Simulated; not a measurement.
# N2Zn2Li2, r2SCAN: a self-consistent calculation at fixed positions

Program: an electronic-structure code (development build), plane waves with its own PAW datasets. The cell is strained, with displaced atoms. It was generated, and needn't be a real material.

## Input

Lengths are in Å, energies in eV and positions fractional. Keys for the starting density, mixing and convergence are left out.

```yaml
crystal:
  lattice:
    - [-2.474954, -0.000294, 2.425102]
    - [2.456265, 0.01689, 2.406412]
    - [0.017184, 4.828669, 0.016596]
  atoms:
    - { symbol: "N", position: [0.008702, 0.011326, 0.995229] }
    - { symbol: "N", position: [0.504419, 0.508472, 0.497398] }
    - { symbol: Zn, position: [0.993723, 0.498079, 0.74059] }
    - { symbol: Zn, position: [0.48769, 0.008115, 0.248684] }
    - { symbol: Li, position: [0.015046, 0.494685, 0.253015] }
    - { symbol: Li, position: [0.496159, 0.998703, 0.746278] }
kpoints:
  mp_grid: { grid: [5, 5, 4], shift: [0.5, 0.0, 0.0] }
magnetization:
  spin_polarized: false
scf:
  occupations: { method: cold, width: 0.2144 }
  lower_state_search: "off"
hamiltonian:
  pseudopotentials: { kind: paw }
  xc: r2scan
basis:
  ecutwfc: 500
```

## Result

- Free energy: -7833.4928 eV per cell, -1305.5821 eV per atom (its zero depends on the PAW datasets)
- Energy extrapolated to zero smearing: -7833.4928 eV per cell
- Valence electrons: 40
- k-points at the start of the run: 51
- Spin: not polarised

Electrons near each atom are the smooth valence density's integral over a sphere (radii in Å: N 1.02, Zn 1.40, Li 1.40). The spheres may overlap, only waves up to 11 Å⁻¹ are summed, and the values aren't ionic charges.

| Atom | Electrons |
|---|---|
| N 1 | 4.88 |
| N 2 | 4.90 |
| Zn 3 | 11.71 |
| Zn 4 | 11.69 |
| Li 5 | 3.76 |
| Li 6 | 3.78 |

Long-wave Fourier components of the smooth valence density, as the integral over the cell of the density times exp(-iG·r), in electrons:

| h k l | d, Å | Re | Im |
|---|---|---|---|
| 0 0 1 | 4.829 | -0.61 | 0.04 |
| 1 0 0 | 3.464 | 0.01 | -0.70 |
| 0 1 0 | 3.438 | -0.01 | -0.69 |
| 1 0 -1 | 2.815 | 7.19 | -13.0 |
| 1 0 1 | 2.815 | 5.05 | 12.5 |
| 0 1 1 | 2.814 | 6.80 | -12.9 |
| 0 1 -1 | 2.788 | 7.50 | 12.0 |
| 1 -1 0 | 2.466 | -12.6 | -0.86 |
| 1 1 0 | 2.416 | -12.7 | -1.10 |
| 0 0 2 | 2.414 | -12.6 | -0.76 |
| 1 -1 -1 | 2.202 | 0.89 | 0.00 |
| 1 -1 1 | 2.189 | -0.05 | -0.05 |
| 1 1 1 | 2.166 | 0.73 | -0.04 |
| 1 1 -1 | 2.154 | 0.07 | -0.14 |

This state isn't known to be the ground state.
